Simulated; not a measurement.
# ZnAgF3Pt, r2SCAN: a self-consistent calculation at fixed positions

Program: an electronic-structure code (development build), plane waves with its own PAW datasets. The cell is a crystal's, with a point defect. It was generated, and needn't be a real material.

## Input

Lengths are in Å, energies in eV and positions fractional. Keys for the starting density, mixing and convergence are left out.

```yaml
crystal:
  lattice:
    - [4.199521, -0.013719, -0.136459]
    - [-0.013719, 4.315306, 0.144352]
    - [-0.136459, 0.144352, 4.401314]
  atoms:
    - { symbol: Zn, position: [0.498909, 0.507288, 0.501032] }
    - { symbol: Ag, position: [0.004585, 0.00598, 0.00452] }
    - { symbol: F, position: [0.500546, 0.493466, 0.997448] }
    - { symbol: F, position: [0.009221, 0.494221, 0.503625] }
    - { symbol: F, position: [0.498068, 0.002928, 0.497351] }
    - { symbol: Pt, position: [0.150272, 0.864154, 0.518172] }
kpoints:
  mp_grid: { grid: [4, 4, 4], shift: [0.5, 0.5, 0.5] }
magnetization:
  spin_polarized: false
scf:
  occupations: { method: fermi_dirac }
  lower_state_search: "off"
hamiltonian:
  pseudopotentials: { kind: paw }
  xc: r2scan
total_charge: -2
basis:
  ecutwfc: 500
```

## Result

- Free energy: -25858.6374 eV per cell, -4309.7729 eV per atom (its zero depends on the PAW datasets)
- Energy extrapolated to zero smearing: -25858.6213 eV per cell
- Valence electrons: 72
- k-points at the start of the run: 32
- Spin: not polarised

Electrons near each atom are the smooth valence density's integral over a sphere (radii in Å: Zn 1.40, Ag 1.40, F 0.96, Pt 1.40). The spheres may overlap, only waves up to 11 Å⁻¹ are summed, and the values aren't ionic charges.

| Atom | Electrons |
|---|---|
| Zn 1 | 11.99 |
| Ag 2 | 18.70 |
| F 3 | 6.75 |
| F 4 | 7.10 |
| F 5 | 7.31 |
| Pt 6 | 19.84 |

Long-wave Fourier components of the smooth valence density, as its integral over the cell times exp(-iG·r), in electrons:

| h k l | d, Å | Re | Im |
|---|---|---|---|
| 0 0 1 | 4.387 | -14.3 | 1.37 |
| 0 1 0 | 4.308 | 8.64 | 9.82 |
| 1 0 0 | 4.193 | 7.51 | -12.1 |
| 0 1 1 | 3.180 | 7.72 | -9.26 |
| 1 0 -1 | 3.132 | 8.39 | 8.72 |
| 1 -1 0 | 3.010 | 13.4 | -9.89 |
| 1 1 0 | 3.000 | 26.9 | -1.83 |
| 0 1 -1 | 2.977 | 9.35 | -8.99 |
| 1 0 1 | 2.940 | 10.1 | 9.14 |
| 1 -1 -1 | 2.595 | 19.6 | 8.51 |
| 1 1 1 | 2.477 | 8.90 | 1.24 |
| 1 1 -1 | 2.475 | 8.75 | -0.34 |
| 1 -1 1 | 2.382 | 20.0 | 6.78 |
| 0 0 2 | 2.194 | 36.8 | -2.21 |

This state isn't known to be the ground state.
